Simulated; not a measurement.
# ZrCs2Cl6, r2SCAN +U: a self-consistent calculation at fixed positions

Program: an electronic-structure code (development build), plane waves with its own PAW datasets. The cell is strained, with displaced atoms. It was generated, and needn't be a real material.

## Input

Lengths are in Å, energies in eV and positions fractional. Keys for the starting density, mixing and convergence are left out.

```yaml
crystal:
  lattice:
    - [-0.003863, 5.190436, 5.205908]
    - [5.186007, -0.002191, 5.204236]
    - [5.183686, 5.186443, 0.00013]
  atoms:
    - { symbol: Zr, position: [0.977554, 0.010267, 0.03974] }
    - { symbol: Cs, position: [0.23786, 0.252047, 0.237329] }
    - { symbol: Cs, position: [0.777389, 0.703912, 0.777294] }
    - { symbol: Cl, position: [0.758225, 0.233801, 0.248533] }
    - { symbol: Cl, position: [0.209517, 0.735542, 0.240692] }
    - { symbol: Cl, position: [0.254899, 0.765982, 0.737317] }
    - { symbol: Cl, position: [0.739154, 0.230918, 0.784428] }
    - { symbol: Cl, position: [0.245743, 0.243521, 0.735241] }
    - { symbol: Cl, position: [0.793486, 0.743078, 0.218991] }
kpoints:
  mp_grid: { grid: [3, 3, 3], shift: [0.5, 0.5, 0.0] }
magnetization:
  spin_polarized: false
scf:
  occupations: { method: fermi_dirac }
  lower_state_search: "off"
hamiltonian:
  pseudopotentials: { kind: paw }
  xc: r2scan
  hubbard:
    projectors: all-electron-ortho-atomic
    sites: [{ species: Zr, l: d, u_eff: 1.65 }]
basis:
  ecutwfc: 500
```

## Result

- Free energy: -22086.3137 eV per cell, -2454.0349 eV per atom (its zero depends on the PAW datasets)
- Energy extrapolated to zero smearing: -22086.3137 eV per cell
- Valence electrons: 72
- k-points at the start of the run: 14
- Spin: not polarised

Electrons near each atom are the smooth valence density's integral over a sphere (radii in Å: Zr 1.40, Cs 1.40, Cl 1.28). The spheres may overlap, only waves up to 11 Å⁻¹ are summed, and the values aren't ionic charges.

| Atom | Electrons |
|---|---|
| Zr 1 | 10.05 |
| Cs 2 | 6.68 |
| Cs 3 | 6.69 |
| Cl 4 | 6.35 |
| Cl 5 | 6.34 |
| Cl 6 | 6.21 |
| Cl 7 | 6.24 |
| Cl 8 | 6.22 |
| Cl 9 | 6.30 |

Eigenvalues of the Hubbard occupation matrices (for one spin):

- Zr 1 4d: 0.17 0.18 0.20 0.31 0.33

Long-wave Fourier components of the smooth valence density, as the integral over the cell of the density times exp(-iG·r), in electrons:

| h k l | d, Å | Re | Im |
|---|---|---|---|
| 1 0 0 | 6.001 | 14.0 | 1.04 |
| 0 1 0 | 5.998 | 8.85 | -0.77 |
| 1 1 1 | 5.995 | 12.4 | -0.87 |
| 0 0 1 | 5.995 | 12.6 | -2.12 |
| 1 1 0 | 5.205 | 7.94 | 3.01 |
| 1 0 1 | 5.189 | 8.93 | -0.50 |
| 0 1 1 | 5.187 | 7.59 | -2.02 |
| 2 1 1 | 3.676 | 7.48 | -2.96 |
| 1 0 -1 | 3.675 | 6.13 | 7.97 |
| 0 1 -1 | 3.674 | 6.04 | 1.71 |
| 1 2 1 | 3.674 | 5.70 | 1.40 |
| 1 -1 0 | 3.671 | 5.71 | -1.61 |
| 1 1 2 | 3.666 | 6.03 | -2.46 |
| 2 1 0 | 3.138 | 3.68 | 2.40 |

This state isn't known to be the ground state.
